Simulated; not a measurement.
# Ru2As2, PBE: a self-consistent calculation at fixed positions

Program: an electronic-structure code (development build), plane waves with its own PAW datasets. The cell is a known structure type with other elements put in, at an estimated volume. It was generated, and needn't be a real material.

## Input

Lengths are in Å, energies in eV and positions fractional. Keys for the starting density, mixing and convergence are left out.

```yaml
crystal:
  lattice:
    - [5.37220443, 2.68610222, 2.68610222]
    - [2.68610222, 5.37220443, 2.68610222]
    - [2.68610222, 2.68610222, 5.37220443]
  atoms:
    - { symbol: Ru, position: [0.0, 0.0, 0.0], spin: 0.89 }
    - { symbol: Ru, position: [0.5, 0.5, 0.5], spin: -0.89 }
    - { symbol: As, position: [0.25, 0.25, 0.25] }
    - { symbol: As, position: [0.75, 0.75, 0.75] }
kpoints:
  mp_grid: { grid: [6, 6, 6], shift: [0.0, 0.0, 0.0] }
magnetization:
  spin_polarized: true
scf:
  occupations: { method: gaussian, width: 0.0613 }
hamiltonian:
  pseudopotentials: { kind: paw }
  xc: pbe
basis:
  ecutwfc: 420
```

## Result

- Free energy: -21467.4987 eV per cell, -5366.8747 eV per atom (its zero depends on the PAW datasets)
- Valence electrons: 62
- Spin: collinear
- Total spin moment of the cell: about -1.8 μB

Electrons near each atom are the smooth valence density's integral over a sphere (radii in Å: Ru 1.40, As 1.40). The spheres may overlap, only waves up to 11 Å⁻¹ are summed, and the values aren't ionic charges. The spin moments are the program's own, from other spheres that don't overlap.

| Atom | Electrons | Spin moment, μB |
|---|---|---|
| Ru 1 | 14.90 | -0.74 |
| Ru 2 | 14.90 | -0.74 |
| As 3 | 14.02 | -0.02 |
| As 4 | 14.02 | -0.02 |

Long-wave Fourier components of the smooth valence density, as its integral over the cell times exp(-iG·r), in electrons:

| h k l | d, Å | Re | Im |
|---|---|---|---|
| 2 2 2 | 3.102 | -0.56 | 0.00 |
| 1 1 0 | 3.102 | -0.56 | 0.00 |
| 0 1 1 | 3.102 | -0.56 | 0.00 |
| 1 0 1 | 3.102 | -0.56 | 0.00 |
| 1 1 2 | 2.686 | 35.7 | 0.00 |
| 1 2 1 | 2.686 | 35.7 | 0.00 |
| 2 1 1 | 2.686 | 35.7 | 0.00 |
| 2 3 3 | 1.899 | 24.2 | 0.00 |
| 3 2 3 | 1.899 | 24.2 | 0.00 |
| 3 3 2 | 1.899 | 24.2 | 0.00 |
| 0 1 -1 | 1.899 | 24.2 | 0.00 |
| 1 0 -1 | 1.899 | 24.2 | 0.00 |
| 1 -1 0 | 1.899 | 24.2 | 0.00 |
| 3 4 3 | 1.620 | -3.64 | 0.00 |

This state isn't known to be the ground state.
